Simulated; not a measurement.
# F6Cs2MnK, PBE +U: a self-consistent calculation at fixed positions

Program: an electronic-structure code (development build), plane waves with its own PAW datasets. The cell is strained, with displaced atoms. It was generated, and needn't be a real material.

## Input

Lengths are in Å, energies in eV and positions fractional. Keys for the starting density, mixing and convergence are left out.

```yaml
crystal:
  lattice:
    - [0.031196, 6.072929, -0.007408]
    - [6.108672, 0.031196, 0.007087]
    - [3.064739, 3.057493, -4.443839]
  atoms:
    - { symbol: F, position: [0.214306, 0.213035, 0.562113] }
    - { symbol: F, position: [0.78696, 0.789439, 0.425736] }
    - { symbol: F, position: [0.211449, 0.210923, 0.004275] }
    - { symbol: F, position: [0.205795, 0.782297, 0.012238] }
    - { symbol: F, position: [0.78758, 0.800455, 0.999051] }
    - { symbol: F, position: [0.795135, 0.211929, 0.986623] }
    - { symbol: Cs, position: [0.247784, 0.744996, 0.503867] }
    - { symbol: Cs, position: [0.760986, 0.254099, 0.492238] }
    - { symbol: Mn, position: [0.995926, 0.004298, 0.996008] }
    - { symbol: K, position: [0.495663, 0.495209, 0.006634] }
kpoints:
  mp_grid: { grid: [4, 4, 4], shift: [0.0, 0.0, 0.5] }
magnetization:
  spin_polarized: true
scf:
  occupations: { method: fermi_dirac }
hamiltonian:
  pseudopotentials: { kind: paw }
  xc: pbe
  hubbard:
    projectors: all-electron-ortho-atomic
    sites: [{ species: Mn, l: d, u_eff: 6.98 }]
basis:
  ecutwfc: 420
```

## Result

- Free energy: -21634.9221 eV per cell, -2163.4922 eV per atom (its zero depends on the PAW datasets)
- Energy extrapolated to zero smearing: -21634.9221 eV per cell
- Valence electrons: 84
- k-points at the start of the run: 32
- Spin: collinear
- Total spin moment of the cell: about 4.0 μB

Electrons near each atom are the smooth valence density's integral over a sphere (radii in Å: F 0.96, Cs 1.40, Mn 1.40, K 1.40). The spheres may overlap, only waves up to 11 Å⁻¹ are summed, and the values aren't ionic charges. The spin moments are the program's own, from other spheres that don't overlap.

| Atom | Electrons | Spin moment, μB |
|---|---|---|
| F 1 | 6.76 | 0.06 |
| F 2 | 6.76 | 0.06 |
| F 3 | 6.76 | 0.00 |
| F 4 | 6.76 | 0.00 |
| F 5 | 6.79 | 0.01 |
| F 6 | 6.80 | 0.01 |
| Cs 7 | 6.72 | 0.00 |
| Cs 8 | 6.72 | 0.00 |
| Mn 9 | 16.22 | 3.15 |
| K 10 | 7.94 | 0.00 |

Eigenvalues of the Hubbard occupation matrices (spin up; spin down):

- Mn 9 3d: 0.33 0.99 0.99 1.00 1.00; 0.06 0.06 0.07 0.15 0.21

Long-wave Fourier components of the smooth valence density, as its integral over the cell times exp(-iG·r), in electrons:

| h k l | d, Å | Re | Im |
|---|---|---|---|
| 0 1 0 | 5.040 | 14.8 | -0.64 |
| 0 1 1 | 5.029 | 15.2 | 0.06 |
| 1 0 1 | 5.020 | 13.6 | 0.76 |
| 1 0 0 | 5.008 | 15.7 | 0.07 |
| 0 0 1 | 4.444 | 21.9 | -0.64 |
| 1 1 1 | 4.329 | 22.6 | 1.56 |
| 1 -1 0 | 4.285 | 22.6 | 1.68 |
| 1 1 2 | 3.101 | 12.7 | 0.47 |
| 1 1 0 | 3.101 | 13.3 | 0.74 |
| 1 -1 1 | 3.090 | 12.6 | 0.52 |
| 1 -1 -1 | 3.079 | 13.3 | 1.35 |
| 0 2 1 | 3.054 | 13.7 | 0.56 |
| 2 0 1 | 3.036 | 12.8 | 0.99 |
| 0 1 -1 | 2.668 | 3.25 | -0.58 |

This state isn't known to be the ground state.
